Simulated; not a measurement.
# Ni2Na4P4, PBE: a self-consistent calculation at fixed positions

Program: an electronic-structure code (development build), plane waves with its own PAW datasets. The cell is a known structure type with other elements put in, at an estimated volume. It was generated, and needn't be a real material.

## Input

Lengths are in Å, energies in eV and positions fractional. Keys for the starting density, mixing and convergence are left out.

```yaml
crystal:
  lattice:
    - [3.041269, 0.0, 0.0]
    - [1.520635, -5.467814, 0.0]
    - [0.0, 0.0, -8.929684]
  atoms:
    - { symbol: Ni, position: [0.1219, 0.7562, 0.0] }
    - { symbol: Ni, position: [0.8781, 0.2438, 0.5] }
    - { symbol: Na, position: [0.3944, 0.2112, 0.1526] }
    - { symbol: Na, position: [0.6056, 0.7888, 0.6526] }
    - { symbol: Na, position: [0.1479, 0.7042, 0.3306] }
    - { symbol: Na, position: [0.8521, 0.2958, 0.8306] }
    - { symbol: P, position: [0.4799, 0.0402, 0.4099] }
    - { symbol: P, position: [0.5201, 0.9598, 0.9099] }
    - { symbol: P, position: [0.2795, 0.441, 0.5922] }
    - { symbol: P, position: [0.7205, 0.559, 0.0922] }
kpoints:
  mp_grid: { grid: [6, 4, 2], shift: [0.0, 0.0, 0.5] }
magnetization:
  spin_polarized: false
scf:
  occupations: { method: fermi_dirac }
  lower_state_search: "off"
hamiltonian:
  pseudopotentials: { kind: paw }
  xc: pbe
total_charge: -1
basis:
  ecutwfc: 420
```

## Result

- Free energy: -20636.1324 eV per cell, -2063.6132 eV per atom (its zero depends on the PAW datasets)
- Energy extrapolated to zero smearing: -20636.0295 eV per cell
- Valence electrons: 93
- k-points at the start of the run: 14
- Spin: not polarised

Electrons near each atom are the smooth valence density's integral over a sphere (radii in Å: Ni 1.38, Na 1.40, P 1.39). The spheres may overlap, only waves up to 11 Å⁻¹ are summed, and the values aren't ionic charges.

| Atom | Electrons |
|---|---|
| Ni 1 | 18.96 |
| Ni 2 | 18.96 |
| Na 3 | 8.75 |
| Na 4 | 8.75 |
| Na 5 | 8.68 |
| Na 6 | 8.68 |
| P 7 | 5.27 |
| P 8 | 5.27 |
| P 9 | 5.29 |
| P 10 | 5.29 |

Long-wave Fourier components of the smooth valence density, as its integral over the cell times exp(-iG·r), in electrons:

| h k l | d, Å | Re | Im |
|---|---|---|---|
| 0 1 0 | 5.468 | 0.87 | 0.00 |
| 0 1 1 | 4.663 | 1.15 | 19.4 |
| 0 1 -1 | 4.663 | -1.15 | 19.4 |
| 0 0 2 | 4.465 | 23.5 | -1.46 |
| 0 1 2 | 3.458 | 2.28 | 1.76 |
| 0 1 -2 | 3.458 | 2.28 | -1.76 |
| 1 0 0 | 2.930 | 12.7 | 0.00 |
| 1 1 0 | 2.930 | 12.7 | 0.00 |
| 1 0 1 | 2.784 | -13.9 | -14.9 |
| 1 0 -1 | 2.784 | 13.9 | -14.9 |
| 1 1 1 | 2.784 | 13.9 | 14.9 |
| 1 1 -1 | 2.784 | -13.9 | 14.9 |
| 0 2 0 | 2.734 | -43.2 | 0.00 |
| 0 1 3 | 2.614 | -3.52 | 48.6 |

This state isn't known to be the ground state.
